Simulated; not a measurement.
# Mn2As2Cu, r2SCAN: a self-consistent calculation at fixed positions

Program: an electronic-structure code (development build), plane waves with its own PAW datasets. The cell is a known structure type with other elements put in, at an estimated volume. It was generated, and needn't be a real material.

## Input

Lengths are in Å, energies in eV and positions fractional. Keys for the starting density, mixing and convergence are left out.

```yaml
crystal:
  lattice:
    - [4.092513, 0.0, 0.0]
    - [-2.046257, 3.544222, 0.0]
    - [0.0, 0.0, 6.561599]
  atoms:
    - { symbol: Mn, position: [0.3333, 0.6667, 0.36944] }
    - { symbol: Mn, position: [0.6667, 0.3333, 0.63056] }
    - { symbol: As, position: [0.3333, 0.6667, 0.76793] }
    - { symbol: As, position: [0.6667, 0.3333, 0.23207] }
    - { symbol: Cu, position: [0.0, 0.0, 0.0] }
kpoints:
  mp_grid: { grid: [5, 5, 3], shift: [0.0, 0.0, 0.0] }
magnetization:
  spin_polarized: false
scf:
  occupations: { method: gaussian, width: 0.247 }
  lower_state_search: "off"
hamiltonian:
  pseudopotentials: { kind: paw }
  xc: r2scan
basis:
  ecutwfc: 500
```

## Result

- Free energy: -24164.5482 eV per cell, -4832.9096 eV per atom (its zero depends on the PAW datasets)
- Energy extrapolated to zero smearing: -24164.4044 eV per cell
- Valence electrons: 79
- k-points at the start of the run: 24
- Spin: not polarised

Electrons near each atom are the smooth valence density's integral over a sphere (radii in Å: Mn 1.40, As 1.40, Cu 1.40). The spheres may overlap, only waves up to 11 Å⁻¹ are summed, and the values aren't ionic charges.

| Atom | Electrons |
|---|---|
| Mn 1 | 14.26 |
| Mn 2 | 14.26 |
| As 3 | 14.08 |
| As 4 | 14.08 |
| Cu 5 | 18.09 |

Long-wave Fourier components of the smooth valence density, as its integral over the cell times exp(-iG·r), in electrons:

| h k l | d, Å | Re | Im |
|---|---|---|---|
| 0 0 1 | 6.562 | 2.12 | 0.00 |
| 0 1 0 | 3.544 | -6.90 | 0.00 |
| 1 0 0 | 3.544 | -6.90 | 0.00 |
| 1 -1 0 | 3.544 | -6.92 | 0.00 |
| 0 0 2 | 3.281 | -7.07 | 0.00 |
| 0 1 1 | 3.118 | 16.6 | 0.00 |
| 0 1 -1 | 3.118 | 25.2 | 0.00 |
| 1 0 1 | 3.118 | 25.2 | 0.00 |
| 1 0 -1 | 3.118 | 16.6 | 0.00 |
| 1 -1 1 | 3.118 | 16.6 | 0.00 |
| 1 -1 -1 | 3.118 | 25.2 | 0.00 |
| 0 1 2 | 2.408 | 3.34 | 0.00 |
| 0 1 -2 | 2.408 | 40.4 | 0.00 |
| 1 0 2 | 2.408 | 40.4 | 0.00 |

This state isn't known to be the ground state.
